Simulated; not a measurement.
# Pr2TeC2, r2SCAN: a self-consistent calculation at fixed positions

Program: an electronic-structure code (development build), plane waves with its own PAW datasets. The cell is a known structure type with other elements put in, at an estimated volume. It was generated, and needn't be a real material.

## Input

Lengths are in Å, energies in eV and positions fractional. Keys for the starting density, mixing and convergence are left out.

```yaml
crystal:
  lattice:
    - [-3.111271, 3.111271, 3.11196]
    - [3.111271, -3.111271, 3.11196]
    - [3.111271, 3.111271, -3.11196]
  atoms:
    - { symbol: Pr, position: [0.75, 0.25, 0.5] }
    - { symbol: Pr, position: [0.25, 0.75, 0.5] }
    - { symbol: Te, position: [0.5, 0.5, 0.0] }
    - { symbol: C, position: [0.89724, 0.89724, 0.0] }
    - { symbol: C, position: [0.10276, 0.10276, 0.0] }
kpoints:
  mp_grid: { grid: [4, 4, 4], shift: [0.0, 0.0, 0.0] }
magnetization:
  spin_polarized: false
scf:
  occupations: { method: fermi_dirac, width: 0.1372 }
  lower_state_search: standard
hamiltonian:
  pseudopotentials: { kind: paw }
  xc: r2scan
basis:
  ecutwfc: 500
```

## Result

- Free energy: -21390.8653 eV per cell, -4278.1731 eV per atom (its zero depends on the PAW datasets)
- Energy extrapolated to zero smearing: -21390.2698 eV per cell
- Valence electrons: 50
- k-points at the start of the run: 36 (the crystal's symmetry wasn't imposed)
- Spin: not polarised

Electrons near each atom are the smooth valence density's integral over a sphere (radii in Å: Pr 1.40, Te 1.40, C 1.06). The spheres may overlap, only waves up to 11 Å⁻¹ are summed, and the values aren't ionic charges.

| Atom | Electrons |
|---|---|
| Pr 1 | 10.52 |
| Pr 2 | 10.52 |
| Te 3 | 14.05 |
| C 4 | 4.08 |
| C 5 | 4.08 |

Long-wave Fourier components of the smooth valence density, as its integral over the cell times exp(-iG·r), in electrons:

| h k l | d, Å | Re | Im |
|---|---|---|---|
| 0 1 0 | 4.401 | -7.13 | 0.00 |
| 0 1 -1 | 4.401 | -7.13 | 0.00 |
| 1 0 0 | 4.401 | -7.13 | 0.00 |
| 1 0 -1 | 4.401 | -7.13 | 0.00 |
| 0 0 1 | 4.400 | 1.36 | 0.00 |
| 1 -1 0 | 4.400 | 1.36 | 0.00 |
| 1 1 -1 | 3.112 | -0.26 | 0.00 |
| 1 -1 1 | 3.111 | 26.5 | 0.00 |
| 1 -1 -1 | 3.111 | 26.5 | 0.00 |
| 0 2 -1 | 2.541 | 17.4 | 0.00 |
| 1 1 0 | 2.541 | 17.4 | 0.00 |
| 1 1 -2 | 2.541 | 17.4 | 0.00 |
| 2 0 -1 | 2.541 | 17.4 | 0.00 |
| 0 1 1 | 2.540 | -4.88 | 0.00 |

This state isn't known to be the ground state.
